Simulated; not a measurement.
# TeNa2F6, PBE0: a self-consistent calculation at fixed positions

Program: an electronic-structure code (development build), plane waves with its own PAW datasets. The cell is a known structure type with other elements put in, then strained and with its atoms displaced. It was generated, and needn't be a real material.

## Input

Lengths are in Å, energies in eV and positions fractional. Keys for the starting density, mixing and convergence are left out.

```yaml
crystal:
  lattice:
    - [-0.172658, 5.789926, 0.005801]
    - [5.80262, -0.172658, -0.131268]
    - [2.907802, 2.804532, -4.340326]
  atoms:
    - { symbol: Te, position: [0.038262, 0.981514, 0.94788] }
    - { symbol: Na, position: [0.248041, 0.686451, 0.552406] }
    - { symbol: Na, position: [0.735726, 0.296532, 0.463696] }
    - { symbol: F, position: [0.277192, 0.246487, 0.48449] }
    - { symbol: F, position: [0.720249, 0.75407, 0.50757] }
    - { symbol: F, position: [0.246725, 0.22435, 0.980857] }
    - { symbol: F, position: [0.269113, 0.733013, 0.064115] }
    - { symbol: F, position: [0.77164, 0.798754, 0.919591] }
    - { symbol: F, position: [0.68591, 0.244642, 0.050909] }
kpoints:
  mp_grid: { grid: [2, 2, 3], shift: [0, 0, 0] }
magnetization:
  spin_polarized: false
scf:
  occupations: { method: fermi_dirac, width: 0.022 }
hamiltonian:
  pseudopotentials: { kind: paw }
  xc: pbe0
basis:
  ecutwfc: 420
```

## Result

The hybrid ran on the mesh above. Its free energy and density were then corrected to a 4×4×4 mesh, by adding the change that a PBE run showed between the two meshes.

- Free energy: -14806.7752 eV per cell, -1645.1972 eV per atom (its zero depends on the PAW datasets)
- Valence electrons: 76
- k-points at the start of the run: 8
- Spin: not polarised

Electrons near each atom are the smooth valence density's integral over a sphere (radii in Å: Te 1.40, Na 1.40, F 0.96). The spheres may overlap, only waves up to 11 Å⁻¹ are summed, and the values aren't ionic charges.

| Atom | Electrons |
|---|---|
| Te 1 | 14.20 |
| Na 2 | 8.09 |
| Na 3 | 8.09 |
| F 4 | 6.72 |
| F 5 | 6.66 |
| F 6 | 6.75 |
| F 7 | 6.69 |
| F 8 | 6.76 |
| F 9 | 6.64 |

Long-wave Fourier components of the smooth valence density, as its integral over the cell times exp(-iG·r), in electrons:

| h k l | d, Å | Re | Im |
|---|---|---|---|
| 0 1 1 | 4.896 | 11.3 | 4.99 |
| 1 0 1 | 4.790 | 12.9 | 1.54 |
| 1 0 0 | 4.790 | 6.44 | -3.14 |
| 0 1 0 | 4.699 | 9.59 | 0.91 |
| 0 0 1 | 4.274 | 7.73 | 3.37 |
| 1 -1 0 | 4.219 | 9.74 | -4.48 |
| 1 1 1 | 3.975 | 8.58 | -2.14 |
| 1 -1 -1 | 3.052 | 10.5 | -12.9 |
| 1 1 2 | 2.956 | 9.23 | -6.28 |
| 1 -1 1 | 2.955 | 8.36 | 5.10 |
| 0 2 1 | 2.895 | 9.45 | 6.35 |
| 2 0 1 | 2.891 | 11.6 | -1.66 |
| 1 1 0 | 2.868 | 10.7 | 3.73 |
| 0 1 2 | 2.603 | 9.23 | 4.57 |

This state isn't known to be the ground state.
